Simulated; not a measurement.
# Br6SnCs2, PBEsol: a self-consistent calculation at fixed positions

Program: an electronic-structure code (development build), plane waves with its own PAW datasets. The cell is a known structure type with other elements put in, at an estimated volume. It was generated, and needn't be a real material.

## Input

Lengths are in Å, energies in eV and positions fractional. Keys for the starting density, mixing and convergence are left out.

```yaml
crystal:
  lattice:
    - [0.0, 5.39701, 5.39701]
    - [5.39701, 0.0, 5.39701]
    - [5.39701, 5.39701, 0.0]
  atoms:
    - { symbol: Br, position: [0.74535, 0.25465, 0.25465] }
    - { symbol: Br, position: [0.25465, 0.74535, 0.25465] }
    - { symbol: Br, position: [0.25465, 0.74535, 0.74535] }
    - { symbol: Br, position: [0.74535, 0.25465, 0.74535] }
    - { symbol: Br, position: [0.25465, 0.25465, 0.74535] }
    - { symbol: Br, position: [0.74535, 0.74535, 0.25465] }
    - { symbol: Sn, position: [0.5, 0.5, 0.5] }
    - { symbol: Cs, position: [0.25, 0.25, 0.25] }
    - { symbol: Cs, position: [0.75, 0.75, 0.75] }
kpoints:
  mp_grid: { grid: [3, 3, 3], shift: [0.0, 0.0, 0.0] }
magnetization:
  spin_polarized: false
scf:
  occupations: { method: fermi_dirac }
  lower_state_search: "off"
hamiltonian:
  pseudopotentials: { kind: paw }
  xc: pbesol
basis:
  ecutwfc: 420
```

## Result

- Free energy: -33551.5268 eV per cell, -3727.9474 eV per atom (its zero depends on the PAW datasets)
- Energy extrapolated to zero smearing: -33551.5259 eV per cell
- Valence electrons: 74
- k-points at the start of the run: 4
- Spin: not polarised

Electrons near each atom are the smooth valence density's integral over a sphere (radii in Å: Br 1.40, Sn 1.40, Cs 1.40). The spheres may overlap, only waves up to 11 Å⁻¹ are summed, and the values aren't ionic charges.

| Atom | Electrons |
|---|---|
| Br 1 | 6.05 |
| Br 2 | 6.05 |
| Br 3 | 6.05 |
| Br 4 | 6.05 |
| Br 5 | 6.05 |
| Br 6 | 6.05 |
| Sn 7 | 12.14 |
| Cs 8 | 6.67 |
| Cs 9 | 6.67 |

Long-wave Fourier components of the smooth valence density, as its integral over the cell times exp(-iG·r), in electrons:

| h k l | d, Å | Re | Im |
|---|---|---|---|
| 0 0 1 | 6.232 | -12.9 | 0.00 |
| 0 1 0 | 6.232 | -12.9 | 0.00 |
| 1 0 0 | 6.232 | -12.9 | 0.00 |
| 1 1 1 | 6.232 | -12.9 | 0.00 |
| 0 1 1 | 5.397 | 9.73 | 0.00 |
| 1 0 1 | 5.397 | 9.73 | 0.00 |
| 1 1 0 | 5.397 | 9.73 | 0.00 |
| 0 1 -1 | 3.816 | 10.1 | 0.00 |
| 1 0 -1 | 3.816 | 10.1 | 0.00 |
| 1 1 2 | 3.816 | 10.1 | 0.00 |
| 1 2 1 | 3.816 | 10.1 | 0.00 |
| 1 -1 0 | 3.816 | 10.1 | 0.00 |
| 2 1 1 | 3.816 | 10.1 | 0.00 |
| 0 1 2 | 3.255 | -8.37 | 0.00 |

This state isn't known to be the ground state.
